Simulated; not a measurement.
# Se6Tl6B2, a composed functional: a self-consistent calculation at fixed positions

Program: an electronic-structure code (development build), plane waves with its own PAW datasets. The cell is a slab in vacuum. It was generated, and needn't be a real material.

## Input

Lengths are in Å, energies in eV and positions fractional. Keys for the starting density, mixing and convergence are left out.

```yaml
crystal:
  lattice:
    - [6.713599, 0.0, 0.0]
    - [0.440683, -10.315854, 0.0]
    - [0.0, 0.0, 21.55850763]
  atoms:
    - { symbol: Se, position: [0.431035, 0.269049, 0.41960049] }
    - { symbol: Se, position: [0.444153, 0.77187, 0.59171089] }
    - { symbol: Tl, position: [0.314747, 0.56541, 0.43926872] }
    - { symbol: Tl, position: [0.558386, 0.048962, 0.57058812] }
    - { symbol: Tl, position: [0.592066, 0.442516, 0.56853467] }
    - { symbol: Tl, position: [0.322018, 0.944703, 0.42699813] }
    - { symbol: B, position: [0.14079, 0.26176, 0.6057241] }
    - { symbol: B, position: [0.743813, 0.749237, 0.3942759] }
    - { symbol: Se, position: [0.077643, 0.092973, 0.56843641] }
    - { symbol: Se, position: [0.789722, 0.586305, 0.44138033] }
    - { symbol: Se, position: [0.811984, 0.92442, 0.4463415] }
    - { symbol: Se, position: [0.08482, 0.419113, 0.55694255] }
    - { symbol: Tl, position: [0.926493, 0.266272, 0.45728456] }
    - { symbol: Tl, position: [0.952018, 0.748585, 0.54684373] }
kpoints:
  mp_grid: { grid: [3, 2, 1], shift: [0.5, 0.5, 0.0] }
magnetization:
  spin_polarized: false
scf:
  occupations: { method: fermi_dirac }
  lower_state_search: "off"
hamiltonian:
  pseudopotentials: { kind: paw }
  xc: { exchange: r2scan, correlation: pbesol }
efield:
  axis: 3
  dipole_correction: true
basis:
  ecutwfc: 500
```

## Result

- Free energy: -102053.4520 eV per cell, -7289.5323 eV per atom (its zero depends on the PAW datasets)
- Energy extrapolated to zero smearing: -102053.3651 eV per cell
- Valence electrons: 180
- k-points at the start of the run: 3
- Spin: not polarised

Electrons near each atom are the smooth valence density's integral over a sphere (radii in Å: Se 1.40, Tl 1.40, B 1.15). The spheres may overlap, only waves up to 11 Å⁻¹ are summed, and the values aren't ionic charges.

| Atom | Electrons |
|---|---|
| Se 1 | 14.79 |
| Se 2 | 14.79 |
| Tl 3 | 11.14 |
| Tl 4 | 11.14 |
| Tl 5 | 11.11 |
| Tl 6 | 11.10 |
| B 7 | 2.57 |
| B 8 | 2.38 |
| Se 9 | 15.04 |
| Se 10 | 15.09 |
| Se 11 | 14.95 |
| Se 12 | 15.12 |
| Tl 13 | 11.13 |
| Tl 14 | 11.13 |

Long-wave Fourier components of the smooth valence density, as the integral over the cell of the density times exp(-iG·r), in electrons:

| h k l | d, Å | Re | Im |
|---|---|---|---|
| 0 0 1 | 21.558 | -162 | 2.90 |
| 0 0 2 | 10.779 | 114 | -3.98 |
| 0 1 0 | 10.316 | -0.84 | 0.08 |
| 0 1 1 | 9.305 | 0.48 | 2.76 |
| 0 1 -1 | 9.305 | 2.54 | -2.14 |
| 0 1 2 | 7.453 | -1.95 | -5.18 |
| 0 1 -2 | 7.453 | -4.39 | 2.90 |
| 0 0 3 | 7.186 | -49.9 | 2.35 |
| 1 0 0 | 6.707 | 0.44 | 0.83 |
| 1 0 1 | 6.405 | 2.22 | 0.40 |
| 1 0 -1 | 6.405 | -9.00 | -4.76 |
| 0 1 3 | 5.896 | 4.98 | 5.94 |
| 0 1 -3 | 5.896 | 4.99 | -2.52 |
| 1 1 0 | 5.736 | -15.2 | -8.48 |

This state isn't known to be the ground state.
